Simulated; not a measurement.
# NaHO3, r2SCAN: a self-consistent calculation at fixed positions

Program: an electronic-structure code (development build), plane waves with its own PAW datasets. The cell is a known structure type with other elements put in, at an estimated volume. It was generated, and needn't be a real material.

## Input

Lengths are in Å, energies in eV and positions fractional. Keys for the starting density, mixing and convergence are left out.

```yaml
crystal:
  lattice:
    - [3.671048, 0.0, 0.0]
    - [0.0, 3.671048, 0.0]
    - [0.0, 0.0, 3.671048]
  atoms:
    - { symbol: Na, position: [0.0, 0.0, 0.0] }
    - { symbol: H, position: [0.5, 0.5, 0.5] }
    - { symbol: O, position: [0.5, 0.5, 0.0] }
    - { symbol: O, position: [0.0, 0.5, 0.5] }
    - { symbol: O, position: [0.5, 0.0, 0.5] }
kpoints:
  mp_grid: { grid: [5, 5, 5], shift: [0.5, 0.5, 0.5] }
magnetization:
  spin_polarized: false
scf:
  occupations: { method: fermi_dirac, width: 0.0408 }
  lower_state_search: "off"
hamiltonian:
  pseudopotentials: { kind: paw }
  xc: r2scan
basis:
  ecutwfc: 500
```

## Result

- Free energy: -3198.4235 eV per cell, -639.6847 eV per atom (its zero depends on the PAW datasets)
- Energy extrapolated to zero smearing: -3198.4080 eV per cell
- Valence electrons: 28
- k-points at the start of the run: 10
- Spin: not polarised

Electrons near each atom are the smooth valence density's integral over a sphere (radii in Å: Na 1.40, H 0.66, O 0.95). The spheres may overlap, only waves up to 11 Å⁻¹ are summed, and the values aren't ionic charges.

| Atom | Electrons |
|---|---|
| Na 1 | 8.28 |
| H 2 | 0.35 |
| O 3 | 5.23 |
| O 4 | 5.23 |
| O 5 | 5.23 |

Long-wave Fourier components of the smooth valence density, as its integral over the cell times exp(-iG·r), in electrons:

| h k l | d, Å | Re | Im |
|---|---|---|---|
| 0 0 1 | 3.671 | 1.84 | 0.00 |
| 0 1 0 | 3.671 | 1.84 | 0.00 |
| 1 0 0 | 3.671 | 1.84 | 0.00 |
| 0 1 1 | 2.596 | 2.71 | 0.00 |
| 0 1 -1 | 2.596 | 2.71 | 0.00 |
| 1 0 1 | 2.596 | 2.71 | 0.00 |
| 1 0 -1 | 2.596 | 2.71 | 0.00 |
| 1 1 0 | 2.596 | 2.71 | 0.00 |
| 1 -1 0 | 2.596 | 2.71 | 0.00 |
| 1 1 1 | 2.119 | 14.6 | 0.00 |
| 1 1 -1 | 2.119 | 14.6 | 0.00 |
| 1 -1 1 | 2.119 | 14.6 | 0.00 |
| 1 -1 -1 | 2.119 | 14.6 | 0.00 |
| 0 0 2 | 1.835 | 12.7 | 0.00 |

This state isn't known to be the ground state.
